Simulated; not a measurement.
# Pt5Sr, PBE: a self-consistent calculation at fixed positions

Program: an electronic-structure code (development build), plane waves with its own PAW datasets. The cell matches entry 1523823 of the Crystallography Open Database, at 1.039 times its volume per atom.

## Input

Lengths are in Å, energies in eV and positions fractional. Keys for the starting density, mixing and convergence are left out.

```yaml
crystal:
  lattice:
    - [5.466805, 0.0, 0.0]
    - [-2.733402, 4.734393, 0.0]
    - [0.0, 0.0, 4.420444]
  atoms:
    - { symbol: Pt, position: [0.5, 0.0, 0.5] }
    - { symbol: Pt, position: [0.5, 0.5, 0.5] }
    - { symbol: Pt, position: [0.0, 0.5, 0.5] }
    - { symbol: Pt, position: [0.3333, 0.6667, 0.0] }
    - { symbol: Pt, position: [0.6666, 0.3333, 0.0] }
    - { symbol: Sr, position: [0.0, 0.0, 0.0] }
kpoints:
  mp_grid: { grid: [4, 4, 4], shift: [0.0, 0.0, 0.5] }
magnetization:
  spin_polarized: false
scf:
  occupations: { method: fermi_dirac }
  lower_state_search: "off"
hamiltonian:
  pseudopotentials: { kind: paw }
  xc: pbe
basis:
  ecutwfc: 420
```

## Result

- Free energy: -66162.6185 eV per cell, -11027.1031 eV per atom (its zero depends on the PAW datasets)
- Energy extrapolated to zero smearing: -66162.5612 eV per cell
- Valence electrons: 100
- k-points at the start of the run: 14
- Spin: not polarised

Electrons near each atom are the smooth valence density's integral over a sphere (radii in Å: Pt 1.40, Sr 1.40). The spheres may overlap, only waves up to 11 Å⁻¹ are summed, and the values aren't ionic charges.

| Atom | Electrons |
|---|---|
| Pt 1 | 17.03 |
| Pt 2 | 17.03 |
| Pt 3 | 17.03 |
| Pt 4 | 17.01 |
| Pt 5 | 17.01 |
| Sr 6 | 8.08 |

Long-wave Fourier components of the smooth valence density, as its integral over the cell times exp(-iG·r), in electrons:

| h k l | d, Å | Re | Im |
|---|---|---|---|
| 0 1 0 | 4.734 | -22.1 | 0.00 |
| 1 0 0 | 4.734 | -22.1 | 0.00 |
| 1 -1 0 | 4.734 | -22.1 | 0.00 |
| 0 0 1 | 4.420 | -7.31 | 0.00 |
| 0 1 1 | 3.231 | 4.99 | 0.00 |
| 0 1 -1 | 3.231 | 4.99 | 0.00 |
| 1 0 1 | 3.231 | 4.99 | 0.00 |
| 1 0 -1 | 3.231 | 4.99 | 0.00 |
| 1 -1 1 | 3.231 | 4.99 | 0.00 |
| 1 -1 -1 | 3.231 | 4.99 | 0.00 |
| 1 1 0 | 2.733 | 13.7 | 0.01 |
| 1 -2 0 | 2.733 | 13.7 | 0.01 |
| 2 -1 0 | 2.733 | 13.7 | 0.01 |
| 0 2 0 | 2.367 | 19.7 | 0.00 |

This state isn't known to be the ground state.
